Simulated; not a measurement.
# Ti12O24, r2SCAN +U: a self-consistent calculation at fixed positions

Program: an electronic-structure code (development build), plane waves with its own PAW datasets. The cell is a crystal's, with a point defect. It was generated, and needn't be a real material.

## Input

Lengths are in Å, energies in eV and positions fractional. Keys for the starting density, mixing and convergence are left out.

```yaml
crystal:
  lattice:
    - [4.62855693, 4.62855693, 0.0]
    - [-4.62855693, 4.62855693, 0.0]
    - [0.0, 0.0, 8.95625766]
  atoms:
    - { symbol: Ti, position: [0.0, 0.00714052, 0.006071871] }
    - { symbol: Ti, position: [0.0, 0.0, 0.333333333] }
    - { symbol: Ti, position: [0.0, 0.00714052, 0.660594796] }
    - { symbol: Ti, position: [0.5, 0.5, 0.0] }
    - { symbol: Ti, position: [0.5, 0.5, 0.333333333] }
    - { symbol: Ti, position: [0.5, 0.5, 0.666666667] }
    - { symbol: Ti, position: [0.5, 0.0, 0.166666667] }
    - { symbol: Ti, position: [0.5, 0.0, 0.5] }
    - { symbol: Ti, position: [0.5, 0.0, 0.833333333] }
    - { symbol: Ti, position: [0.0, 0.5, 0.166666667] }
    - { symbol: Ti, position: [0.0, 0.5, 0.5] }
    - { symbol: Ti, position: [0.0, 0.489045213, 0.833333333] }
    - { symbol: O, position: [0.304, 0.0, 0.0] }
    - { symbol: O, position: [0.304, 0.0, 0.333333333] }
    - { symbol: O, position: [0.304, 0.0, 0.666666667] }
    - { symbol: O, position: [0.804, 0.5, 0.0] }
    - { symbol: O, position: [0.804, 0.5, 0.333333333] }
    - { symbol: O, position: [0.804, 0.5, 0.666666667] }
    - { symbol: O, position: [0.696, 0.0, 0.0] }
    - { symbol: O, position: [0.696, 0.0, 0.333333333] }
    - { symbol: O, position: [0.696, 0.0, 0.666666667] }
    - { symbol: O, position: [0.196, 0.5, 0.0] }
    - { symbol: O, position: [0.196, 0.5, 0.333333333] }
    - { symbol: O, position: [0.196, 0.5, 0.666666667] }
    - { symbol: O, position: [0.5, 0.696, 0.166666667] }
    - { symbol: O, position: [0.5, 0.696, 0.5] }
    - { symbol: O, position: [0.5, 0.696, 0.833333333] }
    - { symbol: O, position: [0.0, 0.196, 0.166666667] }
    - { symbol: O, position: [0.0, 0.196, 0.5] }
    - { symbol: O, position: [0.0, 0.196, 0.833333333] }
    - { symbol: O, position: [0.5, 0.304, 0.166666667] }
    - { symbol: O, position: [0.5, 0.304, 0.5] }
    - { symbol: O, position: [0.5, 0.304, 0.833333333] }
    - { symbol: O, position: [0.0, 0.804, 0.166666667] }
    - { symbol: O, position: [0.0, 0.804, 0.5] }
    - { symbol: O, position: [0.0, 0.804, 0.833333333], spin: 1.0 }
kpoints:
  mp_grid: { grid: [3, 3, 2], shift: [0.0, 0.0, 0.0] }
magnetization:
  spin_polarized: true
scf:
  occupations: { method: gaussian, width: 0.0158 }
hamiltonian:
  pseudopotentials: { kind: paw }
  xc: r2scan
  hubbard:
    projectors: all-electron-ortho-atomic
    sites: [{ species: O, l: p, u_eff: 5.53 }]
basis:
  ecutwfc: 500
total_charge: 1
```

## Result

- Free energy: -43708.0980 eV per cell, -1214.1138 eV per atom (its zero depends on the PAW datasets)
- Energy extrapolated to zero smearing: -43708.0980 eV per cell
- Valence electrons: 287
- k-points at the start of the run: 8
- Spin: collinear

Electrons near each atom are the smooth valence density's integral over a sphere (radii in Å: Ti 1.40, O 0.95). The spheres may overlap, only waves up to 11 Å⁻¹ are summed, and the values aren't ionic charges. The spin moments are the program's own, from other spheres that don't overlap.

| Atom | Electrons | Spin moment, μB |
|---|---|---|
| Ti 1 | 11.60 | -0.01 |
| Ti 2 | 11.57 | 0.00 |
| Ti 3 | 11.60 | -0.01 |
| Ti 4 | 11.57 | 0.00 |
| Ti 5 | 11.56 | 0.00 |
| Ti 6 | 11.57 | 0.00 |
| Ti 7 | 11.56 | 0.00 |
| Ti 8 | 11.56 | 0.00 |
| Ti 9 | 11.57 | 0.00 |
| Ti 10 | 11.56 | 0.00 |
| Ti 11 | 11.56 | 0.00 |
| Ti 12 | 11.61 | -0.02 |
| O 13 | 5.84 | 0.02 |
| O 14 | 5.84 | 0.00 |
| O 15 | 5.84 | 0.02 |
| O 16 | 5.84 | 0.01 |
| O 17 | 5.84 | 0.00 |
| O 18 | 5.84 | 0.01 |
| O 19 | 5.84 | 0.02 |
| O 20 | 5.84 | 0.00 |
| O 21 | 5.84 | 0.02 |
| O 22 | 5.84 | 0.01 |
| O 23 | 5.84 | 0.00 |
| O 24 | 5.84 | 0.01 |
| O 25 | 5.84 | 0.00 |
| O 26 | 5.84 | 0.00 |
| O 27 | 5.85 | 0.00 |
| O 28 | 5.86 | 0.00 |
| O 29 | 5.86 | 0.00 |
| O 30 | 5.86 | 0.00 |
| O 31 | 5.84 | 0.00 |
| O 32 | 5.84 | 0.00 |
| O 33 | 5.84 | 0.00 |
| O 34 | 5.84 | 0.00 |
| O 35 | 5.84 | 0.00 |
| O 36 | 5.57 | 0.81 |

Long-wave Fourier components of the smooth valence density, as its integral over the cell times exp(-iG·r), in electrons:

| h k l | d, Å | Re | Im |
|---|---|---|---|
| 0 0 1 | 8.956 | -0.44 | -0.77 |
| 1 0 0 | 6.546 | -0.26 | 0.00 |
| 0 1 0 | 6.546 | -0.11 | -1.77 |
| 0 1 1 | 5.285 | 0.77 | -1.28 |
| 0 1 -1 | 5.285 | -1.49 | -0.03 |
| 1 0 1 | 5.285 | -0.42 | -0.72 |
| 1 0 -1 | 5.285 | -0.42 | 0.72 |
| 1 1 0 | 4.629 | -0.07 | -1.61 |
| 1 -1 0 | 4.629 | -0.07 | 1.61 |
| 0 0 2 | 4.478 | 0.70 | -1.21 |
| 1 1 1 | 4.112 | 0.70 | -1.15 |
| 1 1 -1 | 4.112 | -1.34 | -0.03 |
| 1 -1 1 | 4.112 | -1.34 | 0.03 |
| 1 -1 -1 | 4.112 | 0.70 | 1.15 |

This state isn't known to be the ground state.
